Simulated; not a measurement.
# Mg2Na2As2, PBE: a self-consistent calculation at fixed positions

Program: an electronic-structure code (development build), plane waves with its own PAW datasets. The cell matches entry 9008321 of the Crystallography Open Database, at 1.046 times its volume per atom.

## Input

Lengths are in Å, energies in eV and positions fractional. Keys for the starting density, mixing and convergence are left out.

```yaml
crystal:
  lattice:
    - [4.488959, 0.0, 0.0]
    - [0.0, 4.488959, 0.0]
    - [0.0, 0.0, 7.246085]
  atoms:
    - { symbol: Mg, position: [0.0, 0.0, 0.0] }
    - { symbol: Mg, position: [0.5, 0.5, 0.0] }
    - { symbol: Na, position: [0.5, 0.0, 0.6539] }
    - { symbol: Na, position: [0.0, 0.5, 0.3461] }
    - { symbol: As, position: [0.5, 0.0, 0.2234] }
    - { symbol: As, position: [0.0, 0.5, 0.7766] }
kpoints:
  mp_grid: { grid: [4, 4, 3], shift: [0.5, 0.5, 0.0] }
magnetization:
  spin_polarized: false
scf:
  occupations: { method: fermi_dirac }
  lower_state_search: "off"
hamiltonian:
  pseudopotentials: { kind: paw }
  xc: pbe
basis:
  ecutwfc: 420
```

## Result

- Free energy: -16536.5316 eV per cell, -2756.0886 eV per atom (its zero depends on the PAW datasets)
- Energy extrapolated to zero smearing: -16536.5316 eV per cell
- Valence electrons: 68
- k-points at the start of the run: 6
- Spin: not polarised

Electrons near each atom are the smooth valence density's integral over a sphere (radii in Å: Mg 1.40, Na 1.40, As 1.40). The spheres may overlap, only waves up to 11 Å⁻¹ are summed, and the values aren't ionic charges.

| Atom | Electrons |
|---|---|
| Mg 1 | 8.96 |
| Mg 2 | 8.96 |
| Na 3 | 8.20 |
| Na 4 | 8.20 |
| As 5 | 14.05 |
| As 6 | 14.05 |

Long-wave Fourier components of the smooth valence density, as its integral over the cell times exp(-iG·r), in electrons:

| h k l | d, Å | Re | Im |
|---|---|---|---|
| 0 0 1 | 7.246 | 13.6 | 0.00 |
| 0 1 1 | 3.816 | 0.00 | -11.1 |
| 0 1 -1 | 3.816 | 0.00 | 11.1 |
| 1 0 1 | 3.816 | 0.00 | 11.1 |
| 1 0 -1 | 3.816 | 0.00 | -11.1 |
| 0 0 2 | 3.623 | -11.2 | 0.00 |
| 1 1 0 | 3.174 | -20.0 | 0.00 |
| 1 -1 0 | 3.174 | -20.0 | 0.00 |
| 1 1 1 | 2.908 | 18.1 | 0.00 |
| 1 1 -1 | 2.908 | 18.1 | 0.00 |
| 1 -1 1 | 2.908 | 18.1 | 0.00 |
| 1 -1 -1 | 2.908 | 18.1 | 0.00 |
| 0 1 2 | 2.819 | 0.00 | -18.5 |
| 0 1 -2 | 2.819 | 0.00 | 18.5 |

This state isn't known to be the ground state.
